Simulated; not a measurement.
# CsHgBr3, PBE with spin-orbit coupling: a self-consistent calculation at fixed positions

Program: an electronic-structure code (development build), plane waves with its own PAW datasets. The cell matches entry 1010118 of the Crystallography Open Database, at 1.050 times its volume per atom.

## Input

Lengths are in Å, energies in eV and positions fractional. Keys for the starting density, mixing and convergence are left out.

```yaml
crystal:
  lattice:
    - [5.864215, 0.0, 0.0]
    - [0.0, 5.864215, 0.0]
    - [0.0, 0.0, 5.864215]
  atoms:
    - { symbol: Cs, position: [0.0, 0.0, 0.0] }
    - { symbol: Hg, position: [0.5, 0.5, 0.5] }
    - { symbol: Br, position: [0.0, 0.5, 0.5] }
    - { symbol: Br, position: [0.5, 0.0, 0.5] }
    - { symbol: Br, position: [0.5, 0.5, 0.0] }
kpoints:
  mp_grid: { grid: [3, 3, 3], shift: [0.0, 0.0, 0.0] }
magnetization:
  noncollinear: true
  spin_orbit: true
scf:
  occupations: { method: fermi_dirac }
hamiltonian:
  pseudopotentials: { kind: paw_fr }
  xc: pbe
basis:
  ecutwfc: 420
```

## Result

- Free energy: -27884.6216 eV per cell, -5576.9243 eV per atom (its zero depends on the PAW datasets)
- Energy extrapolated to zero smearing: -27884.6049 eV per cell
- Valence electrons: 50
- k-points at the start of the run: 4
- Spin: spinor wavefunctions, with every site's spin moment under 0.01 μB

Electrons near each atom are the smooth valence density's integral over a sphere (radii in Å: Cs 1.40, Hg 1.40, Br 1.40). The spheres may overlap, only waves up to 11 Å⁻¹ are summed, and the values aren't ionic charges.

| Atom | Electrons |
|---|---|
| Cs 1 | 6.66 |
| Hg 2 | 18.33 |
| Br 3 | 5.99 |
| Br 4 | 5.99 |
| Br 5 | 5.99 |

Long-wave Fourier components of the smooth valence density, as its integral over the cell times exp(-iG·r), in electrons:

| h k l | d, Å | Re | Im |
|---|---|---|---|
| 0 0 1 | 5.864 | -16.5 | 0.00 |
| 0 1 0 | 5.864 | -16.5 | 0.00 |
| 1 0 0 | 5.864 | -16.5 | 0.00 |
| 0 1 1 | 4.147 | 15.6 | 0.00 |
| 0 1 -1 | 4.147 | 15.6 | 0.00 |
| 1 0 1 | 4.147 | 15.6 | 0.00 |
| 1 0 -1 | 4.147 | 15.6 | 0.00 |
| 1 1 0 | 4.147 | 15.6 | 0.00 |
| 1 -1 0 | 4.147 | 15.6 | 0.00 |
| 1 1 1 | 3.386 | 0.57 | 0.00 |
| 1 1 -1 | 3.386 | 0.57 | 0.00 |
| 1 -1 1 | 3.386 | 0.57 | 0.00 |
| 1 -1 -1 | 3.386 | 0.57 | 0.00 |
| 0 0 2 | 2.932 | 23.2 | 0.00 |

This state isn't known to be the ground state.
